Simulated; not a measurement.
# Cu2Bi4S8K2, r2SCAN: a self-consistent calculation at fixed positions

Program: an electronic-structure code (development build), plane waves with its own PAW datasets. The cell is strained, with displaced atoms. It was generated, and needn't be a real material.

## Input

Lengths are in Å, energies in eV and positions fractional. Keys for the starting density, mixing and convergence are left out.

```yaml
crystal:
  lattice:
    - [4.015302, -5.9e-05, -0.001953]
    - [2.007752, -6.869075, 0.002175]
    - [0.006916, 0.006527, -14.188374]
  atoms:
    - { symbol: Cu, position: [0.155191, 0.703189, 0.522519] }
    - { symbol: Cu, position: [0.86737, 0.285399, 0.0205] }
    - { symbol: Bi, position: [0.387, 0.226907, 0.822756] }
    - { symbol: Bi, position: [0.612118, 0.776067, 0.324387] }
    - { symbol: S, position: [0.250582, 0.486815, 0.365358] }
    - { symbol: S, position: [0.734004, 0.514857, 0.869521] }
    - { symbol: S, position: [0.255156, 0.465833, 0.639829] }
    - { symbol: S, position: [0.728929, 0.528423, 0.13713] }
    - { symbol: Bi, position: [0.645487, 0.689029, 0.707641] }
    - { symbol: Bi, position: [0.345432, 0.310748, 0.206619] }
    - { symbol: S, position: [0.002142, 0.973173, 0.773594] }
    - { symbol: S, position: [0.985004, 0.039794, 0.275188] }
    - { symbol: K, position: [0.114513, 0.766709, 0.994034] }
    - { symbol: K, position: [0.889382, 0.223502, 0.49872] }
    - { symbol: S, position: [0.435352, 0.129712, 0.999396] }
    - { symbol: S, position: [0.566943, 0.865159, 0.494185] }
kpoints:
  mp_grid: { grid: [5, 3, 2], shift: [0.5, 0.0, 0.5] }
magnetization:
  spin_polarized: false
scf:
  occupations: { method: fermi_dirac }
  lower_state_search: "off"
hamiltonian:
  pseudopotentials: { kind: paw }
  xc: r2scan
basis:
  ecutwfc: 500
```

## Result

- Free energy: -73248.2983 eV per cell, -4578.0186 eV per atom (its zero depends on the PAW datasets)
- Energy extrapolated to zero smearing: -73248.2976 eV per cell
- Valence electrons: 164
- k-points at the start of the run: 15
- Spin: not polarised

Electrons near each atom are the smooth valence density's integral over a sphere (radii in Å: Cu 1.40, Bi 1.40, S 1.32, K 1.40). The spheres may overlap, only waves up to 11 Å⁻¹ are summed, and the values aren't ionic charges.

| Atom | Electrons |
|---|---|
| Cu 1 | 18.58 |
| Cu 2 | 18.63 |
| Bi 3 | 12.64 |
| Bi 4 | 12.67 |
| S 5 | 5.35 |
| S 6 | 5.34 |
| S 7 | 5.36 |
| S 8 | 5.37 |
| Bi 9 | 12.67 |
| Bi 10 | 12.69 |
| S 11 | 5.30 |
| S 12 | 5.29 |
| K 13 | 7.84 |
| K 14 | 7.84 |
| S 15 | 5.43 |
| S 16 | 5.46 |

Long-wave Fourier components of the smooth valence density, as its integral over the cell times exp(-iG·r), in electrons:

| h k l | d, Å | Re | Im |
|---|---|---|---|
| 0 0 1 | 14.188 | 0.13 | 0.34 |
| 0 0 2 | 7.094 | 10.1 | 2.25 |
| 0 1 0 | 6.869 | -16.0 | -0.74 |
| 0 1 -1 | 6.185 | 6.78 | -40.8 |
| 0 1 1 | 6.180 | -5.76 | -41.6 |
| 0 1 -2 | 4.937 | -0.72 | -11.9 |
| 0 1 2 | 4.933 | -1.93 | 12.4 |
| 0 0 3 | 4.729 | 0.60 | 0.30 |
| 0 1 -3 | 3.897 | 2.88 | 8.64 |
| 0 1 3 | 3.894 | -1.38 | 6.88 |
| 1 1 0 | 3.854 | 2.72 | -0.87 |
| 1 0 0 | 3.854 | 2.43 | -1.58 |
| 1 0 1 | 3.720 | 1.73 | 13.4 |
| 1 1 1 | 3.720 | -1.13 | -12.8 |

This state isn't known to be the ground state.
